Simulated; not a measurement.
# Ge2Lu2Au2, a composed functional: a self-consistent calculation at fixed positions

Program: an electronic-structure code (development build), plane waves with its own PAW datasets. The cell is strained, with displaced atoms. It was generated, and needn't be a real material.

## Input

Lengths are in Å, energies in eV and positions fractional. Keys for the starting density, mixing and convergence are left out.

```yaml
crystal:
  lattice:
    - [4.458362, 0.022152, -0.030266]
    - [-2.209997, 3.912897, 0.000312]
    - [-0.049185, -0.027811, 7.192391]
  atoms:
    - { symbol: Ge, position: [0.309404, 0.614463, 0.325669] }
    - { symbol: Ge, position: [0.630387, 0.299456, 0.788006] }
    - { symbol: Lu, position: [0.008762, 0.026504, 0.01849] }
    - { symbol: Lu, position: [0.042242, 0.912782, 0.501994] }
    - { symbol: Au, position: [0.392265, 0.722071, 0.695738] }
    - { symbol: Au, position: [0.687036, 0.361792, 0.232494] }
kpoints:
  mp_grid: { grid: [3, 3, 2], shift: [0, 0, 0] }
magnetization:
  spin_polarized: false
scf:
  occupations: { method: fermi_dirac, width: 0.0119 }
hamiltonian:
  pseudopotentials: { kind: paw }
  xc:
    exchange: pbe
    correlation: pbe
    exx: { coeff: 0.319, omega: 0.261 }
basis:
  ecutwfc: 420
```

## Result

The hybrid ran on the mesh above. Its free energy and density were then corrected to a 5×5×3 mesh, by adding the change that a PBE run showed between the two meshes.

- Free energy: -64365.7661 eV per cell, -10727.6277 eV per atom (its zero depends on the PAW datasets)
- Valence electrons: 116
- k-points at the start of the run: 10
- Spin: not polarised

Electrons near each atom are the smooth valence density's integral over a sphere (radii in Å: Ge 1.40, Lu 1.40, Au 1.40). The spheres may overlap, only waves up to 11 Å⁻¹ are summed, and the values aren't ionic charges.

| Atom | Electrons |
|---|---|
| Ge 1 | 13.22 |
| Ge 2 | 13.11 |
| Lu 3 | 22.71 |
| Lu 4 | 23.06 |
| Au 5 | 18.17 |
| Au 6 | 18.07 |

Long-wave Fourier components of the smooth valence density, as the integral over the cell of the density times exp(-iG·r), in electrons:

| h k l | d, Å | Re | Im |
|---|---|---|---|
| 0 0 1 | 7.192 | -6.94 | -2.18 |
| 0 1 0 | 3.924 | 12.6 | 6.86 |
| 1 0 0 | 3.893 | 10.2 | -4.21 |
| 1 -1 0 | 3.860 | 10.2 | -11.5 |
| 0 0 2 | 3.596 | -2.07 | -2.63 |
| 0 1 -1 | 3.455 | 11.7 | -32.0 |
| 1 0 -1 | 3.446 | -0.31 | 24.3 |
| 0 1 1 | 3.434 | -1.82 | -15.4 |
| 1 -1 -1 | 3.413 | 11.7 | 7.44 |
| 1 0 1 | 3.401 | 6.86 | 4.15 |
| 1 -1 1 | 3.390 | 3.04 | -0.07 |
| 1 0 -2 | 2.662 | 46.8 | -6.76 |
| 0 1 -2 | 2.661 | 39.7 | 17.9 |
| 1 -1 -2 | 2.642 | 39.6 | -1.53 |

This state isn't known to be the ground state.
